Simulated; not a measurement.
# O12Na4, r2SCAN: a self-consistent calculation at fixed positions

Program: an electronic-structure code (development build), plane waves with its own PAW datasets. The cell is a slab in vacuum. It was generated, and needn't be a real material.

## Input

Lengths are in Å, energies in eV and positions fractional. Keys for the starting density, mixing and convergence are left out.

```yaml
crystal:
  lattice:
    - [6.163383, 0.0, 0.0]
    - [1.153293, 6.139255, 0.0]
    - [0.0, 0.0, 21.12546349]
  atoms:
    - { symbol: O, position: [0.327993, 0.881174, 0.47994654] }
    - { symbol: O, position: [0.70283, 0.103139, 0.59764196] }
    - { symbol: O, position: [0.157214, 0.569675, 0.58010692] }
    - { symbol: O, position: [0.791813, 0.346596, 0.46907925] }
    - { symbol: O, position: [0.158509, 0.004241, 0.47311656] }
    - { symbol: O, position: [0.150009, 0.649928, 0.40235804] }
    - { symbol: O, position: [0.329248, 0.428683, 0.59279864] }
    - { symbol: O, position: [0.712243, 0.211495, 0.43304019] }
    - { symbol: O, position: [0.83242, 0.917704, 0.59027877] }
    - { symbol: O, position: [0.45909, 0.918791, 0.51702948] }
    - { symbol: O, position: [0.668402, 0.522153, 0.47492572] }
    - { symbol: O, position: [0.02643, 0.513524, 0.54502227] }
    - { symbol: Na, position: [0.66384, 0.603496, 0.59012674] }
    - { symbol: Na, position: [0.848323, 0.832474, 0.4686937] }
    - { symbol: Na, position: [0.141959, 0.119182, 0.58816336] }
    - { symbol: Na, position: [0.345307, 0.332527, 0.46923201] }
kpoints:
  mp_grid: { grid: [3, 3, 1], shift: [0.5, 0.0, 0.0] }
magnetization:
  spin_polarized: false
scf:
  occupations: { method: gaussian, width: 0.0183 }
  lower_state_search: "off"
hamiltonian:
  pseudopotentials: { kind: paw }
  xc: r2scan
efield:
  axis: 3
  dipole_correction: true
  amplitude: 0.149
basis:
  ecutwfc: 500
```

## Result

- Free energy: -12746.8684 eV per cell, -796.6793 eV per atom (its zero depends on the PAW datasets)
- Energy extrapolated to zero smearing: -12746.8646 eV per cell
- Valence electrons: 108
- k-points at the start of the run: 5
- Spin: not polarised

Electrons near each atom are the smooth valence density's integral over a sphere (radii in Å: O 0.95, Na 1.40). The spheres may overlap, only waves up to 11 Å⁻¹ are summed, and the values aren't ionic charges.

| Atom | Electrons |
|---|---|
| O 1 | 6.77 |
| O 2 | 5.82 |
| O 3 | 6.52 |
| O 4 | 6.33 |
| O 5 | 6.18 |
| O 6 | 5.29 |
| O 7 | 5.96 |
| O 8 | 5.85 |
| O 9 | 5.87 |
| O 10 | 6.21 |
| O 11 | 6.08 |
| O 12 | 6.18 |
| Na 13 | 8.24 |
| Na 14 | 8.30 |
| Na 15 | 8.22 |
| Na 16 | 8.26 |

Long-wave Fourier components of the smooth valence density, as the integral over the cell of the density times exp(-iG·r), in electrons:

| h k l | d, Å | Re | Im |
|---|---|---|---|
| 0 0 1 | 21.125 | -98.2 | 11.2 |
| 0 0 2 | 10.563 | 72.0 | -17.0 |
| 0 0 3 | 7.042 | -38.2 | 14.3 |
| 0 1 0 | 6.139 | -3.06 | 0.94 |
| 1 0 0 | 6.057 | 3.87 | 0.45 |
| 0 1 1 | 5.895 | 3.13 | -0.78 |
| 0 1 -1 | 5.895 | 1.54 | -1.06 |
| 1 0 1 | 5.823 | -3.91 | 0.01 |
| 1 0 -1 | 5.823 | -2.04 | -0.65 |
| 0 1 2 | 5.308 | -0.93 | 1.30 |
| 0 1 -2 | 5.308 | 0.14 | 0.59 |
| 0 0 4 | 5.281 | 6.93 | -3.29 |
| 1 0 2 | 5.255 | 1.20 | -1.15 |
| 1 0 -2 | 5.255 | -0.04 | 1.05 |

This state isn't known to be the ground state.
